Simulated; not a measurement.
# Eu4Sn8, PBE: a self-consistent calculation at fixed positions

Program: an electronic-structure code (development build), plane waves with its own PAW datasets. The cell is a known structure type with other elements put in, then strained and with its atoms displaced. It was generated, and needn't be a real material.

## Input

Lengths are in Å, energies in eV and positions fractional. Keys for the starting density, mixing and convergence are left out.

```yaml
crystal:
  lattice:
    - [4.695942, -0.012951, -0.023188]
    - [-2.359187, 4.087614, 0.013454]
    - [-0.092598, 0.008578, 18.858603]
  atoms:
    - { symbol: Eu, position: [0.024379, 0.030821, 0.995167] }
    - { symbol: Eu, position: [0.069039, 0.0133, 0.495842] }
    - { symbol: Eu, position: [0.973456, 0.999413, 0.251941] }
    - { symbol: Eu, position: [0.032655, 0.980785, 0.757233] }
    - { symbol: Sn, position: [0.666256, 0.325644, 0.157794] }
    - { symbol: Sn, position: [0.365405, 0.673397, 0.6696] }
    - { symbol: Sn, position: [0.693053, 0.339759, 0.327078] }
    - { symbol: Sn, position: [0.37959, 0.696563, 0.853785] }
    - { symbol: Sn, position: [0.344307, 0.62876, 0.095589] }
    - { symbol: Sn, position: [0.683308, 0.334324, 0.62298] }
    - { symbol: Sn, position: [0.350115, 0.6763, 0.389669] }
    - { symbol: Sn, position: [0.664926, 0.336525, 0.875526] }
kpoints:
  mp_grid: { grid: [5, 5, 1], shift: [0.5, 0.5, 0.0] }
magnetization:
  spin_polarized: false
scf:
  occupations: { method: fermi_dirac }
  lower_state_search: "off"
hamiltonian:
  pseudopotentials: { kind: paw }
  xc: pbe
basis:
  ecutwfc: 420
```

## Result

- Free energy: -83236.6692 eV per cell, -6936.3891 eV per atom (its zero depends on the PAW datasets)
- Energy extrapolated to zero smearing: -83234.9063 eV per cell
- Valence electrons: 180
- k-points at the start of the run: 13
- Spin: not polarised

Electrons near each atom are the smooth valence density's integral over a sphere (radii in Å: Eu 1.40, Sn 1.40). The spheres may overlap, only waves up to 11 Å⁻¹ are summed, and the values aren't ionic charges.

| Atom | Electrons |
|---|---|
| Eu 1 | 14.70 |
| Eu 2 | 14.67 |
| Eu 3 | 14.84 |
| Eu 4 | 14.81 |
| Sn 5 | 12.31 |
| Sn 6 | 12.36 |
| Sn 7 | 12.37 |
| Sn 8 | 12.44 |
| Sn 9 | 12.29 |
| Sn 10 | 12.29 |
| Sn 11 | 12.27 |
| Sn 12 | 12.42 |

Long-wave Fourier components of the smooth valence density, as its integral over the cell times exp(-iG·r), in electrons:

| h k l | d, Å | Re | Im |
|---|---|---|---|
| 0 0 1 | 18.858 | 4.06 | 2.08 |
| 0 0 2 | 9.429 | -15.6 | 4.64 |
| 0 0 3 | 6.286 | 2.40 | -1.23 |
| 0 0 4 | 4.715 | -14.0 | -1.81 |
| 0 1 0 | 4.081 | 7.60 | -1.87 |
| 1 -1 0 | 4.080 | 9.47 | -1.68 |
| 1 0 0 | 4.061 | 2.59 | -2.19 |
| 1 -1 -1 | 3.995 | 3.60 | 5.45 |
| 0 1 1 | 3.990 | -11.6 | -0.14 |
| 0 1 -1 | 3.988 | 7.83 | -2.97 |
| 1 -1 1 | 3.980 | 2.03 | 5.12 |
| 1 0 -1 | 3.976 | -11.3 | 5.68 |
| 1 0 1 | 3.963 | 7.80 | -2.06 |
| 0 0 5 | 3.772 | -9.01 | -12.3 |

This state isn't known to be the ground state.
